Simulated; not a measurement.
# F6IZn, a composed functional: a self-consistent calculation at fixed positions

Program: an electronic-structure code (development build), plane waves with its own PAW datasets. The cell is a slab in vacuum. It was generated, and needn't be a real material.

## Input

Lengths are in Å, energies in eV and positions fractional. Keys for the starting density, mixing and convergence are left out.

```yaml
crystal:
  lattice:
    - [6.001836, 0.0, 0.0]
    - [-2.503783, -4.98381, 0.0]
    - [0.0, 0.0, 20.93647104]
  atoms:
    - { symbol: F, position: [0.783317, 0.198164, 0.4059901] }
    - { symbol: F, position: [0.893552, 0.738989, 0.49352991] }
    - { symbol: F, position: [0.96125, 0.338223, 0.5570355] }
    - { symbol: F, position: [0.31028, 0.663277, 0.46712683] }
    - { symbol: F, position: [0.487549, 0.761426, 0.5940099] }
    - { symbol: F, position: [0.368842, 0.173329, 0.51772904] }
    - { symbol: I, position: [0.181551, 0.718953, 0.53698462] }
    - { symbol: Zn, position: [0.559631, 0.421054, 0.43812726] }
kpoints:
  mp_grid: { grid: [4, 4, 1], shift: [0.0, 0.5, 0.0] }
magnetization:
  spin_polarized: false
scf:
  occupations: { method: fermi_dirac, width: 0.0521 }
  lower_state_search: "off"
hamiltonian:
  pseudopotentials: { kind: paw }
  xc: { exchange: r2scan, correlation: pbe }
efield:
  axis: 3
  dipole_correction: true
  amplitude: 0.119
basis:
  ecutwfc: 500
```

## Result

- Free energy: -15701.9544 eV per cell, -1962.7443 eV per atom (its zero depends on the PAW datasets)
- Energy extrapolated to zero smearing: -15701.9291 eV per cell
- Valence electrons: 71
- k-points at the start of the run: 8
- Spin: not polarised

Electrons near each atom are the smooth valence density's integral over a sphere (radii in Å: F 0.96, I 1.40, Zn 1.40). The spheres may overlap, only waves up to 11 Å⁻¹ are summed, and the values aren't ionic charges.

| Atom | Electrons |
|---|---|
| F 1 | 6.62 |
| F 2 | 6.72 |
| F 3 | 6.68 |
| F 4 | 6.83 |
| F 5 | 6.65 |
| F 6 | 6.68 |
| I 7 | 15.44 |
| Zn 8 | 10.64 |

Long-wave Fourier components of the smooth valence density, as its integral over the cell times exp(-iG·r), in electrons:

| h k l | d, Å | Re | Im |
|---|---|---|---|
| 0 0 1 | 20.936 | -66.0 | 0.82 |
| 0 0 2 | 10.468 | 52.5 | -1.76 |
| 0 0 3 | 6.979 | -34.4 | 2.84 |
| 1 0 0 | 5.363 | -4.44 | -7.53 |
| 0 0 4 | 5.234 | 16.3 | -3.98 |
| 1 0 1 | 5.195 | 10.4 | 10.7 |
| 1 0 -1 | 5.195 | -3.76 | 6.01 |
| 0 1 0 | 4.984 | -12.8 | 8.78 |
| 1 -1 0 | 4.912 | -15.6 | -2.70 |
| 0 1 1 | 4.848 | 4.25 | -7.30 |
| 0 1 -1 | 4.848 | 20.1 | -10.5 |
| 1 -1 1 | 4.783 | 10.2 | 0.70 |
| 1 -1 -1 | 4.783 | 18.0 | 7.39 |
| 1 0 2 | 4.773 | -12.7 | -15.7 |

This state isn't known to be the ground state.
